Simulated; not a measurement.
# Ho8, PBE: a self-consistent calculation at fixed positions

Program: an electronic-structure code (development build), plane waves with its own PAW datasets. The cell is strained, with displaced atoms. It was generated, and needn't be a real material.

## Input

Lengths are in Å, energies in eV and positions fractional. Keys for the starting density, mixing and convergence are left out.

```yaml
crystal:
  lattice:
    - [5.375907, 3.090847, -0.037825]
    - [-3.610266, 6.227294, -0.05256]
    - [1.776326, 3.049377, 5.611288]
  atoms:
    - { symbol: Ho, position: [0.050496, 0.18632, 0.247945] }
    - { symbol: Ho, position: [0.043099, 0.686261, 0.255184] }
    - { symbol: Ho, position: [0.532661, 0.931759, 0.249305] }
    - { symbol: Ho, position: [0.542222, 0.429594, 0.24021] }
    - { symbol: Ho, position: [0.475278, 0.567363, 0.734739] }
    - { symbol: Ho, position: [0.463518, 0.065084, 0.742781] }
    - { symbol: Ho, position: [0.94997, 0.302012, 0.745878] }
    - { symbol: Ho, position: [0.95993, 0.816067, 0.745411] }
kpoints:
  mp_grid: { grid: [4, 3, 3], shift: [0.5, 0.0, 0.5] }
magnetization:
  spin_polarized: false
scf:
  occupations: { method: fermi_dirac }
  lower_state_search: "off"
hamiltonian:
  pseudopotentials: { kind: paw }
  xc: pbe
basis:
  ecutwfc: 420
```

## Result

- Free energy: -90536.3256 eV per cell, -11317.0407 eV per atom (its zero depends on the PAW datasets)
- Energy extrapolated to zero smearing: -90533.6688 eV per cell
- Valence electrons: 168
- k-points at the start of the run: 18
- Spin: not polarised

Electrons near each atom are the smooth valence density's integral over a sphere (radii in Å: Ho 1.40). The spheres may overlap, only waves up to 11 Å⁻¹ are summed, and the values aren't ionic charges.

| Atom | Electrons |
|---|---|
| Ho 1 | 18.97 |
| Ho 2 | 18.97 |
| Ho 3 | 18.98 |
| Ho 4 | 18.97 |
| Ho 5 | 18.97 |
| Ho 6 | 18.97 |
| Ho 7 | 18.97 |
| Ho 8 | 18.97 |

Long-wave Fourier components of the smooth valence density, as its integral over the cell times exp(-iG·r), in electrons:

| h k l | d, Å | Re | Im |
|---|---|---|---|
| 0 1 0 | 6.886 | 1.79 | -0.60 |
| 0 0 1 | 5.643 | -2.73 | -0.07 |
| 1 0 0 | 5.463 | -1.31 | 1.14 |
| 1 0 1 | 5.407 | -5.19 | 0.42 |
| 0 1 1 | 5.163 | 0.30 | -0.10 |
| 1 -1 0 | 4.607 | 0.75 | -2.05 |
| 1 1 1 | 4.574 | 0.96 | 2.47 |
| 1 1 0 | 4.013 | 1.49 | -2.40 |
| 1 -1 1 | 3.991 | -0.40 | 0.59 |
| 0 1 -1 | 3.850 | 0.00 | -2.72 |
| 0 2 0 | 3.443 | -3.34 | -0.57 |
| 0 2 1 | 3.414 | 3.28 | 1.67 |
| 1 -1 -1 | 3.257 | 1.09 | -1.26 |
| 1 0 -1 | 3.234 | 4.17 | 0.57 |

This state isn't known to be the ground state.
